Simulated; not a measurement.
# InPrAg2, r2SCAN: a self-consistent calculation at fixed positions

Program: an electronic-structure code (development build), plane waves with its own PAW datasets. The cell is strained, with displaced atoms. It was generated, and needn't be a real material.

## Input

Lengths are in Å, energies in eV and positions fractional. Keys for the starting density, mixing and convergence are left out.

```yaml
crystal:
  lattice:
    - [0.040224, 3.218955, 3.436883]
    - [3.398498, -0.014064, 3.491171]
    - [3.47251, 3.347255, -0.088076]
  atoms:
    - { symbol: In, position: [0.009676, 0.973606, 0.00072] }
    - { symbol: Pr, position: [0.466473, 0.50994, 0.501594] }
    - { symbol: Ag, position: [0.261045, 0.273647, 0.246408] }
    - { symbol: Ag, position: [0.757796, 0.75293, 0.737764] }
kpoints:
  mp_grid: { grid: [5, 5, 5], shift: [0.0, 0.0, 0.5] }
magnetization:
  spin_polarized: false
scf:
  occupations: { method: methfessel_paxton, width: 0.0103 }
  lower_state_search: standard
hamiltonian:
  pseudopotentials: { kind: paw }
  xc: r2scan
basis:
  ecutwfc: 500
```

## Result

- Free energy: -27767.6069 eV per cell, -6941.9017 eV per atom (its zero depends on the PAW datasets)
- Energy extrapolated to zero smearing: -27767.6069 eV per cell
- Valence electrons: 64
- k-points at the start of the run: 63
- Spin: not polarised

Electrons near each atom are the smooth valence density's integral over a sphere (radii in Å: In 1.40, Pr 1.40, Ag 1.40). The spheres may overlap, only waves up to 11 Å⁻¹ are summed, and the values aren't ionic charges.

| Atom | Electrons |
|---|---|
| In 1 | 11.63 |
| Pr 2 | 10.57 |
| Ag 3 | 18.29 |
| Ag 4 | 18.29 |

Long-wave Fourier components of the smooth valence density, as its integral over the cell times exp(-iG·r), in electrons:

| h k l | d, Å | Re | Im |
|---|---|---|---|
| 0 0 1 | 4.040 | 0.75 | 0.00 |
| 0 1 0 | 3.922 | -0.41 | 2.17 |
| 1 1 1 | 3.904 | 4.67 | -0.41 |
| 1 0 0 | 3.838 | 1.53 | -2.12 |
| 1 1 0 | 3.506 | -12.3 | 5.89 |
| 0 1 1 | 3.414 | -12.5 | 1.80 |
| 1 0 1 | 3.287 | -12.6 | 0.98 |
| 1 0 -1 | 2.456 | 31.1 | -1.81 |
| 0 1 -1 | 2.449 | 30.9 | -1.98 |
| 1 2 1 | 2.435 | 30.2 | -1.77 |
| 1 1 2 | 2.409 | 30.3 | 0.15 |
| 2 1 1 | 2.349 | 29.1 | -1.62 |
| 1 -1 0 | 2.329 | 29.1 | 0.14 |
| 1 1 -1 | 2.134 | 1.44 | 0.27 |

This state isn't known to be the ground state.
